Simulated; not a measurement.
# YbMn2Sb2, PBE: a self-consistent calculation at fixed positions

Program: an electronic-structure code (development build), plane waves with its own PAW datasets. The cell matches entry 1525187 of the Crystallography Open Database, at 1.042 times its volume per atom.

## Input

Lengths are in Å, energies in eV and positions fractional. Keys for the starting density, mixing and convergence are left out.

```yaml
crystal:
  lattice:
    - [4.584292, 0.0, 0.0]
    - [-2.292146, 3.970117, 0.0]
    - [0.0, 0.0, 7.541475]
  atoms:
    - { symbol: Yb, position: [0.0, 0.0, 0.0] }
    - { symbol: Mn, position: [0.3333, 0.6667, 0.62] }
    - { symbol: Mn, position: [0.6667, 0.3333, 0.38] }
    - { symbol: Sb, position: [0.3333, 0.6667, 0.26] }
    - { symbol: Sb, position: [0.6667, 0.3333, 0.74] }
kpoints:
  mp_grid: { grid: [5, 5, 3], shift: [0.0, 0.0, 0.0] }
magnetization:
  spin_polarized: false
scf:
  occupations: { method: fermi_dirac }
  lower_state_search: "off"
hamiltonian:
  pseudopotentials: { kind: paw }
  xc: pbe
basis:
  ecutwfc: 420
```

## Result

- Free energy: -34559.7824 eV per cell, -6911.9565 eV per atom (its zero depends on the PAW datasets)
- Energy extrapolated to zero smearing: -34559.5487 eV per cell
- Valence electrons: 84
- k-points at the start of the run: 24
- Spin: not polarised

Electrons near each atom are the smooth valence density's integral over a sphere (radii in Å: Yb 1.40, Mn 1.40, Sb 1.40). The spheres may overlap, only waves up to 11 Å⁻¹ are summed, and the values aren't ionic charges.

| Atom | Electrons |
|---|---|
| Yb 1 | 21.91 |
| Mn 2 | 14.09 |
| Mn 3 | 14.09 |
| Sb 4 | 13.16 |
| Sb 5 | 13.16 |

Long-wave Fourier components of the smooth valence density, as its integral over the cell times exp(-iG·r), in electrons:

| h k l | d, Å | Re | Im |
|---|---|---|---|
| 1 0 0 | 3.970 | -3.96 | 0.00 |
| 0 1 0 | 3.970 | -3.96 | 0.00 |
| 1 -1 0 | 3.970 | -3.99 | 0.00 |
| 0 0 2 | 3.771 | -0.92 | 0.00 |
| 1 0 1 | 3.513 | 22.8 | 0.00 |
| 1 0 -1 | 3.513 | 30.5 | 0.00 |
| 0 1 1 | 3.513 | 30.5 | 0.00 |
| 0 1 -1 | 3.513 | 22.8 | 0.00 |
| 1 -1 1 | 3.513 | 30.5 | 0.00 |
| 1 -1 -1 | 3.513 | 22.8 | 0.00 |
| 1 0 2 | 2.734 | 7.99 | 0.00 |
| 1 0 -2 | 2.734 | 38.1 | 0.00 |
| 0 1 2 | 2.734 | 38.1 | 0.00 |
| 0 1 -2 | 2.734 | 7.99 | 0.00 |

This state isn't known to be the ground state.
